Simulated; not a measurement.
# Li6P2O8, PBE: a self-consistent calculation at fixed positions

Program: an electronic-structure code (development build), plane waves with its own PAW datasets. The cell is a slab in vacuum. It was generated, and needn't be a real material.

## Input

Lengths are in Å, energies in eV and positions fractional. Keys for the starting density, mixing and convergence are left out.

```yaml
crystal:
  lattice:
    - [5.139446, 0.0, 0.0]
    - [-0.10369, -11.402533, 0.0]
    - [0.0, 0.0, 17.82037341]
  atoms:
    - { symbol: Li, position: [0.328841, 0.135063, 0.47595518] }
    - { symbol: Li, position: [0.672348, 0.963567, 0.54662507] }
    - { symbol: Li, position: [0.334763, 0.633329, 0.47794426] }
    - { symbol: Li, position: [0.668042, 0.454439, 0.54788886] }
    - { symbol: Li, position: [0.825233, 0.211397, 0.54412549] }
    - { symbol: Li, position: [0.166687, 0.862544, 0.47639953] }
    - { symbol: P, position: [0.834955, 0.69842, 0.54886084] }
    - { symbol: P, position: [0.194699, 0.385577, 0.47273421] }
    - { symbol: O, position: [0.679945, 0.148003, 0.45032206] }
    - { symbol: O, position: [0.326516, 0.997732, 0.55017599] }
    - { symbol: O, position: [0.710891, 0.678844, 0.47920261] }
    - { symbol: O, position: [0.30922, 0.45531, 0.52232655] }
    - { symbol: O, position: [0.094489, 0.735729, 0.53371473] }
    - { symbol: O, position: [0.882489, 0.417899, 0.46629383] }
    - { symbol: O, position: [0.184927, 0.26281, 0.52848445] }
    - { symbol: O, position: [0.815571, 0.950023, 0.44982401] }
kpoints:
  mp_grid: { grid: [4, 2, 1], shift: [0.0, 0.0, 0.0] }
magnetization:
  spin_polarized: false
scf:
  occupations: { method: fermi_dirac }
hamiltonian:
  pseudopotentials: { kind: paw }
  xc: pbe
basis:
  ecutwfc: 420
efield:
  axis: 3
  dipole_correction: true
```

## Result

- Free energy: -7274.4331 eV per cell, -454.6521 eV per atom (its zero depends on the PAW datasets)
- Energy extrapolated to zero smearing: -7274.2091 eV per cell
- Valence electrons: 76
- k-points at the start of the run: 6
- Spin: not polarised

Electrons near each atom are the smooth valence density's integral over a sphere (radii in Å: Li 1.40, P 1.39, O 0.95). The spheres may overlap, only waves up to 11 Å⁻¹ are summed, and the values aren't ionic charges.

| Atom | Electrons |
|---|---|
| Li 1 | 3.47 |
| Li 2 | 3.38 |
| Li 3 | 2.93 |
| Li 4 | 3.15 |
| Li 5 | 2.92 |
| Li 6 | 3.15 |
| P 7 | 8.24 |
| P 8 | 8.32 |
| O 9 | 5.31 |
| O 10 | 5.42 |
| O 11 | 5.96 |
| O 12 | 6.14 |
| O 13 | 6.02 |
| O 14 | 5.71 |
| O 15 | 5.70 |
| O 16 | 5.30 |

Long-wave Fourier components of the smooth valence density, as the integral over the cell of the density times exp(-iG·r), in electrons:

| h k l | d, Å | Re | Im |
|---|---|---|---|
| 0 0 1 | 17.820 | -72.8 | 1.01 |
| 0 1 0 | 11.402 | -1.40 | -1.66 |
| 0 1 1 | 9.605 | 0.12 | 1.10 |
| 0 1 -1 | 9.605 | 3.50 | 2.12 |
| 0 0 2 | 8.910 | 64.0 | -1.78 |
| 0 1 2 | 7.021 | -0.08 | -0.50 |
| 0 1 -2 | 7.021 | -5.77 | -2.34 |
| 0 0 3 | 5.940 | -51.3 | 2.18 |
| 0 2 0 | 5.701 | 0.54 | 1.60 |
| 0 2 1 | 5.430 | -0.30 | -2.62 |
| 0 2 -1 | 5.430 | -0.31 | -0.54 |
| 0 1 3 | 5.268 | 1.35 | -0.13 |
| 0 1 -3 | 5.268 | 7.64 | 2.20 |
| 1 0 0 | 5.139 | 5.30 | 0.64 |

This state isn't known to be the ground state.
